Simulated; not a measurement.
# Co2VGa, r2SCAN: a self-consistent calculation at fixed positions

Program: an electronic-structure code (development build), plane waves with its own PAW datasets. The cell is strained, with displaced atoms. It was generated, and needn't be a real material.

## Input

Lengths are in Å, energies in eV and positions fractional. Keys for the starting density, mixing and convergence are left out.

```yaml
crystal:
  lattice:
    - [0.012939, 2.749707, 2.816735]
    - [2.91661, 0.003041, 2.826634]
    - [2.860958, 2.703954, 0.058692]
  atoms:
    - { symbol: Co, position: [0.268044, 0.239587, 0.242059] }
    - { symbol: Co, position: [0.756682, 0.759216, 0.717942] }
    - { symbol: V, position: [0.501603, 0.516976, 0.510939] }
    - { symbol: Ga, position: [0.994153, 0.990969, 0.005906] }
kpoints:
  mp_grid: { grid: [6, 6, 6], shift: [0.5, 0.5, 0.5] }
magnetization:
  spin_polarized: false
scf:
  occupations: { method: fermi_dirac }
  lower_state_search: "off"
hamiltonian:
  pseudopotentials: { kind: paw }
  xc: r2scan
basis:
  ecutwfc: 500
```

## Result

- Free energy: -16970.9007 eV per cell, -4242.7252 eV per atom (its zero depends on the PAW datasets)
- Energy extrapolated to zero smearing: -16970.8215 eV per cell
- Valence electrons: 60
- k-points at the start of the run: 108
- Spin: not polarised

Electrons near each atom are the smooth valence density's integral over a sphere (radii in Å: Co 1.39, V 1.40, Ga 1.40). The spheres may overlap, only waves up to 11 Å⁻¹ are summed, and the values aren't ionic charges.

| Atom | Electrons |
|---|---|
| Co 1 | 17.27 |
| Co 2 | 17.29 |
| V 3 | 12.71 |
| Ga 4 | 12.80 |

Long-wave Fourier components of the smooth valence density, as the integral over the cell of the density times exp(-iG·r), in electrons:

| h k l | d, Å | Re | Im |
|---|---|---|---|
| 1 1 1 | 3.259 | 2.16 | 2.25 |
| 0 1 0 | 3.252 | 2.37 | 1.49 |
| 1 0 0 | 3.241 | -0.25 | 0.51 |
| 0 0 1 | 3.169 | -1.24 | 0.00 |
| 0 1 1 | 2.881 | -7.70 | -4.48 |
| 1 1 0 | 2.791 | -7.76 | 1.71 |
| 1 0 1 | 2.725 | -7.54 | -1.78 |
| 1 2 1 | 2.030 | 31.8 | 0.22 |
| 1 -1 0 | 1.995 | 31.4 | -1.15 |
| 1 0 -1 | 1.981 | 30.9 | -3.00 |
| 2 1 1 | 1.968 | 31.0 | -0.92 |
| 1 1 2 | 1.964 | 30.5 | 2.05 |
| 0 1 -1 | 1.933 | 30.3 | -1.81 |
| 0 2 1 | 1.740 | 0.87 | 1.68 |

This state isn't known to be the ground state. Spin polarisation was switched off, and a magnetic state may lie much lower.
